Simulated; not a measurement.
# V2Ge2Pb2, PBE: a self-consistent calculation at fixed positions

Program: an electronic-structure code (development build), plane waves with its own PAW datasets. The cell is a known structure type with other elements put in, at an estimated volume. It was generated, and needn't be a real material.

## Input

Lengths are in Å, energies in eV and positions fractional. Keys for the starting density, mixing and convergence are left out.

```yaml
crystal:
  lattice:
    - [0.0, 4.310553, 0.0]
    - [4.310553, 0.0, 0.0]
    - [2.155276, 2.155276, -7.370488]
  atoms:
    - { symbol: V, position: [0.0, 0.0, 0.0] }
    - { symbol: V, position: [0.75, 0.25, 0.5] }
    - { symbol: Ge, position: [0.416, 0.416, 0.168] }
    - { symbol: Ge, position: [0.166, 0.666, 0.668] }
    - { symbol: Pb, position: [0.5823, 0.5823, 0.8354] }
    - { symbol: Pb, position: [0.3323, 0.8323, 0.3354] }
kpoints:
  mp_grid: { grid: [4, 4, 3], shift: [0.0, 0.0, 0.0] }
magnetization:
  spin_polarized: false
scf:
  occupations: { method: fermi_dirac, width: 0.0155 }
  lower_state_search: "off"
hamiltonian:
  pseudopotentials: { kind: paw }
  xc: pbe
basis:
  ecutwfc: 420
```

## Result

- Free energy: -38217.7945 eV per cell, -6369.6324 eV per atom (its zero depends on the PAW datasets)
- Energy extrapolated to zero smearing: -38217.7896 eV per cell
- Valence electrons: 82
- k-points at the start of the run: 17
- Spin: not polarised

Electrons near each atom are the smooth valence density's integral over a sphere (radii in Å: V 1.40, Ge 1.40, Pb 1.40). The spheres may overlap, only waves up to 11 Å⁻¹ are summed, and the values aren't ionic charges.

| Atom | Electrons |
|---|---|
| V 1 | 11.59 |
| V 2 | 11.59 |
| Ge 3 | 13.19 |
| Ge 4 | 13.19 |
| Pb 5 | 12.38 |
| Pb 6 | 12.38 |

Long-wave Fourier components of the smooth valence density, as its integral over the cell times exp(-iG·r), in electrons:

| h k l | d, Å | Re | Im |
|---|---|---|---|
| 0 1 0 | 4.137 | -9.08 | 7.38 |
| 1 0 0 | 4.137 | -7.38 | -9.08 |
| 0 1 1 | 4.137 | -9.08 | -7.38 |
| 1 0 1 | 4.137 | -7.38 | 9.08 |
| 0 0 2 | 3.685 | -0.83 | -2.60 |
| 0 1 2 | 3.240 | 10.7 | -6.65 |
| 0 1 -1 | 3.240 | 10.7 | 6.65 |
| 1 0 2 | 3.240 | 6.65 | 10.7 |
| 1 0 -1 | 3.240 | 6.65 | -10.7 |
| 1 1 0 | 2.817 | 32.1 | 4.17 |
| 1 1 2 | 2.817 | 32.1 | -4.18 |
| 1 -1 1 | 2.817 | 32.1 | -4.18 |
| 1 -1 -1 | 2.817 | 32.1 | 4.18 |
| 0 1 3 | 2.433 | 18.3 | 20.3 |

This state isn't known to be the ground state.
